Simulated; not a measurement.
# WFeBa2O6, PBE: a self-consistent calculation at fixed positions

Program: an electronic-structure code (development build), plane waves with its own PAW datasets. The cell is strained, with displaced atoms. It was generated, and needn't be a real material.

## Input

Lengths are in Å, energies in eV and positions fractional. Keys for the starting density, mixing and convergence are left out.

```yaml
crystal:
  lattice:
    - [-2.751518, 2.917604, 4.074937]
    - [2.921695, -2.896969, 4.180853]
    - [2.76588, 2.911331, -4.060322]
  atoms:
    - { symbol: W, position: [0.006435, 0.026352, 0.010221] }
    - { symbol: Fe, position: [0.525277, 0.483516, 0.004533] }
    - { symbol: Ba, position: [0.762971, 0.26831, 0.496327] }
    - { symbol: Ba, position: [0.261954, 0.762284, 0.515871] }
    - { symbol: O, position: [0.261236, 0.272194, 0.514548] }
    - { symbol: O, position: [0.261916, 0.762498, 0.011399] }
    - { symbol: O, position: [0.744393, 0.783828, 0.519653] }
    - { symbol: O, position: [0.76457, 0.254687, 0.015435] }
    - { symbol: O, position: [0.230058, 0.236497, 0.997403] }
    - { symbol: O, position: [0.765148, 0.78222, 0.015885] }
kpoints:
  mp_grid: { grid: [4, 4, 5], shift: [0.0, 0.5, 0.5] }
magnetization:
  spin_polarized: false
scf:
  occupations: { method: fermi_dirac }
  lower_state_search: "off"
hamiltonian:
  pseudopotentials: { kind: paw }
  xc: pbe
basis:
  ecutwfc: 420
```

## Result

- Free energy: -30175.9189 eV per cell, -3017.5919 eV per atom (its zero depends on the PAW datasets)
- Energy extrapolated to zero smearing: -30175.8808 eV per cell
- Valence electrons: 86
- k-points at the start of the run: 40
- Spin: not polarised

Electrons near each atom are the smooth valence density's integral over a sphere (radii in Å: W 1.40, Fe 1.40, Ba 1.40, O 0.95). The spheres may overlap, only waves up to 11 Å⁻¹ are summed, and the values aren't ionic charges.

| Atom | Electrons |
|---|---|
| W 1 | 13.10 |
| Fe 2 | 15.75 |
| Ba 3 | 7.41 |
| Ba 4 | 7.40 |
| O 5 | 5.66 |
| O 6 | 5.61 |
| O 7 | 5.67 |
| O 8 | 5.77 |
| O 9 | 5.75 |
| O 10 | 5.65 |

Long-wave Fourier components of the smooth valence density, as its integral over the cell times exp(-iG·r), in electrons:

| h k l | d, Å | Re | Im |
|---|---|---|---|
| 0 1 0 | 4.775 | -1.45 | -3.14 |
| 1 0 0 | 4.771 | -2.47 | 1.75 |
| 0 1 -1 | 4.750 | -1.21 | -2.74 |
| 1 0 -1 | 4.592 | -2.87 | 2.11 |
| 1 1 -1 | 4.125 | 22.2 | -1.64 |
| 0 0 1 | 4.079 | 22.0 | -0.75 |
| 1 -1 0 | 4.060 | 21.3 | 0.30 |
| 1 1 0 | 2.950 | 16.1 | -2.33 |
| 0 2 -1 | 2.933 | 15.2 | -1.49 |
| 1 -1 1 | 2.914 | 15.3 | -2.08 |
| 2 0 -1 | 2.856 | 14.8 | -3.29 |
| 1 1 -2 | 2.853 | 15.2 | -1.37 |
| 1 -1 -1 | 2.842 | 15.0 | -2.72 |
| 1 2 -1 | 2.517 | -6.43 | -2.59 |

This state isn't known to be the ground state.
